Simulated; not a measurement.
# CrW3O8, PBE +U: a self-consistent calculation at fixed positions

Program: an electronic-structure code (development build), plane waves with its own PAW datasets. The cell is a known structure type with other elements put in, at an estimated volume. It was generated, and needn't be a real material.

## Input

Lengths are in Å, energies in eV and positions fractional. Keys for the starting density, mixing and convergence are left out.

```yaml
crystal:
  lattice:
    - [-2.91920039, 2.91920039, 3.30278683]
    - [2.91920039, -2.91920039, 3.30278683]
    - [2.91920039, 2.91920039, -3.30278683]
  atoms:
    - { symbol: Cr, position: [0.0, 0.0, 0.0], spin: 3.0 }
    - { symbol: W, position: [0.5, 0.5, 0.0], spin: 1.0 }
    - { symbol: W, position: [0.75, 0.25, 0.5], spin: 1.0 }
    - { symbol: W, position: [0.25, 0.75, 0.5], spin: 1.0 }
    - { symbol: O, position: [0.31733, 0.31733, 0.26966] }
    - { symbol: O, position: [0.68267, 0.95233, 0.0] }
    - { symbol: O, position: [0.04767, 0.04767, 0.73034] }
    - { symbol: O, position: [0.95233, 0.68267, 0.0] }
    - { symbol: O, position: [0.21971, 0.21971, 0.41322] }
    - { symbol: O, position: [0.78029, 0.19351, 0.0] }
    - { symbol: O, position: [0.80649, 0.80649, 0.58678] }
    - { symbol: O, position: [0.19351, 0.78029, 0.0] }
kpoints:
  mp_grid: { grid: [4, 4, 4], shift: [0.5, 0.5, 0.5] }
magnetization:
  spin_polarized: true
scf:
  occupations: { method: fermi_dirac }
hamiltonian:
  pseudopotentials: { kind: paw }
  xc: pbe
  hubbard:
    projectors: all-electron-ortho-atomic
    sites:
      - { species: Cr, l: d, u: 4.64, j: 0.61 }
      - { species: W, l: d, u: 4.56, j: 0.58 }
basis:
  ecutwfc: 420
```

## Result

- Free energy: -39018.2121 eV per cell, -3251.5177 eV per atom (its zero depends on the PAW datasets)
- Energy extrapolated to zero smearing: -39018.1679 eV per cell
- Valence electrons: 104
- k-points at the start of the run: 11
- Spin: collinear
- Total spin moment of the cell: about 2.9 μB

Electrons near each atom are the smooth valence density's integral over a sphere (radii in Å: Cr 1.40, W 1.40, O 0.95). The spheres may overlap, only waves up to 11 Å⁻¹ are summed, and the values aren't ionic charges. The spin moments are the program's own, from other spheres that don't overlap.

| Atom | Electrons | Spin moment, μB |
|---|---|---|
| Cr 1 | 20.54 | -0.14 |
| W 2 | 12.41 | -2.64 |
| W 3 | 12.21 | 2.22 |
| W 4 | 12.21 | 2.22 |
| O 5 | 6.32 | -0.02 |
| O 6 | 6.32 | -0.02 |
| O 7 | 6.32 | -0.02 |
| O 8 | 6.32 | -0.02 |
| O 9 | 6.24 | 0.03 |
| O 10 | 6.24 | 0.03 |
| O 11 | 6.24 | 0.03 |
| O 12 | 6.24 | 0.03 |

Long-wave Fourier components of the smooth valence density, as its integral over the cell times exp(-iG·r), in electrons:

| h k l | d, Å | Re | Im |
|---|---|---|---|
| 0 1 0 | 4.375 | 12.2 | 0.00 |
| 0 1 -1 | 4.375 | 12.2 | 0.00 |
| 1 0 0 | 4.375 | 12.2 | 0.00 |
| 1 0 -1 | 4.375 | 12.2 | 0.00 |
| 0 0 1 | 4.128 | 11.7 | 0.00 |
| 1 -1 0 | 4.128 | 11.7 | 0.00 |
| 1 1 -1 | 3.303 | 8.43 | 0.00 |
| 1 -1 1 | 2.919 | 14.4 | 0.00 |
| 1 -1 -1 | 2.919 | 14.4 | 0.00 |
| 0 2 -1 | 2.579 | 23.4 | -8.56 |
| 1 1 0 | 2.579 | 23.4 | 8.56 |
| 1 1 -2 | 2.579 | 23.4 | 8.56 |
| 2 0 -1 | 2.579 | 23.4 | -8.56 |
| 0 1 1 | 2.428 | -1.43 | 10.5 |

This state isn't known to be the ground state.
